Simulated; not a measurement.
# LaI2Ca3NP, BLYP: a self-consistent calculation at fixed positions

Program: an electronic-structure code (development build), plane waves with its own PAW datasets. The cell is a stack of two films. It was generated, and needn't be a real material.

## Input

Lengths are in Å, energies in eV and positions fractional. Keys for the starting density, mixing and convergence are left out.

```yaml
crystal:
  lattice:
    - [4.258891, -0.019044, 0.009176]
    - [0.019044, -4.261596, -0.002599]
    - [0.025551, 0.007237, 12.082534]
  atoms:
    - { symbol: La, position: [0.266638, 0.957856, 0.241267] }
    - { symbol: I, position: [0.762984, 0.471116, 0.368108] }
    - { symbol: I, position: [0.781064, 0.481139, 0.101698] }
    - { symbol: Ca, position: [0.40388, 0.516189, 0.629313] }
    - { symbol: Ca, position: [0.936251, 0.529861, 0.865601] }
    - { symbol: Ca, position: [0.894319, 0.023884, 0.63797] }
    - { symbol: "N", position: [0.905888, 0.506384, 0.629123] }
    - { symbol: P, position: [0.402385, 0.012992, 0.863933] }
kpoints:
  mp_grid: { grid: [4, 4, 2], shift: [0.5, 0.0, 0.0] }
magnetization:
  spin_polarized: false
scf:
  occupations: { method: fermi_dirac, width: 0.0588 }
  lower_state_search: "off"
hamiltonian:
  pseudopotentials: { kind: paw }
  xc: blyp
basis:
  ecutwfc: 420
```

## Result

- Free energy: -27948.7941 eV per cell, -3493.5993 eV per atom (its zero depends on the PAW datasets)
- Energy extrapolated to zero smearing: -27948.7690 eV per cell
- Valence electrons: 85
- k-points at the start of the run: 16
- Spin: not polarised

Electrons near each atom are the smooth valence density's integral over a sphere (radii in Å: La 1.40, I 1.40, Ca 1.40, N 1.02, P 1.39). The spheres may overlap, only waves up to 11 Å⁻¹ are summed, and the values aren't ionic charges.

| Atom | Electrons |
|---|---|
| La 1 | 8.20 |
| I 2 | 15.18 |
| I 3 | 15.20 |
| Ca 4 | 8.90 |
| Ca 5 | 8.48 |
| Ca 6 | 8.92 |
| N 7 | 4.96 |
| P 8 | 4.31 |

Long-wave Fourier components of the smooth valence density, as its integral over the cell times exp(-iG·r), in electrons:

| h k l | d, Å | Re | Im |
|---|---|---|---|
| 0 0 1 | 12.082 | -3.98 | -3.42 |
| 0 0 2 | 6.041 | -8.88 | -9.29 |
| 0 1 0 | 4.261 | -27.8 | -1.28 |
| 1 0 0 | 4.259 | 10.4 | 23.1 |
| 0 0 3 | 4.027 | 11.1 | 3.16 |
| 1 0 1 | 4.022 | 9.41 | 3.98 |
| 0 1 -1 | 4.020 | 1.18 | -3.79 |
| 0 1 1 | 4.017 | -2.05 | 6.16 |
| 1 0 -1 | 4.011 | -6.08 | -4.03 |
| 1 0 2 | 3.488 | 0.41 | 6.02 |
| 0 1 -2 | 3.484 | -7.09 | -1.23 |
| 0 1 2 | 3.480 | -7.44 | -1.82 |
| 1 0 -2 | 3.474 | -0.36 | 7.11 |
| 1 1 0 | 3.026 | 0.63 | -22.8 |

This state isn't known to be the ground state.
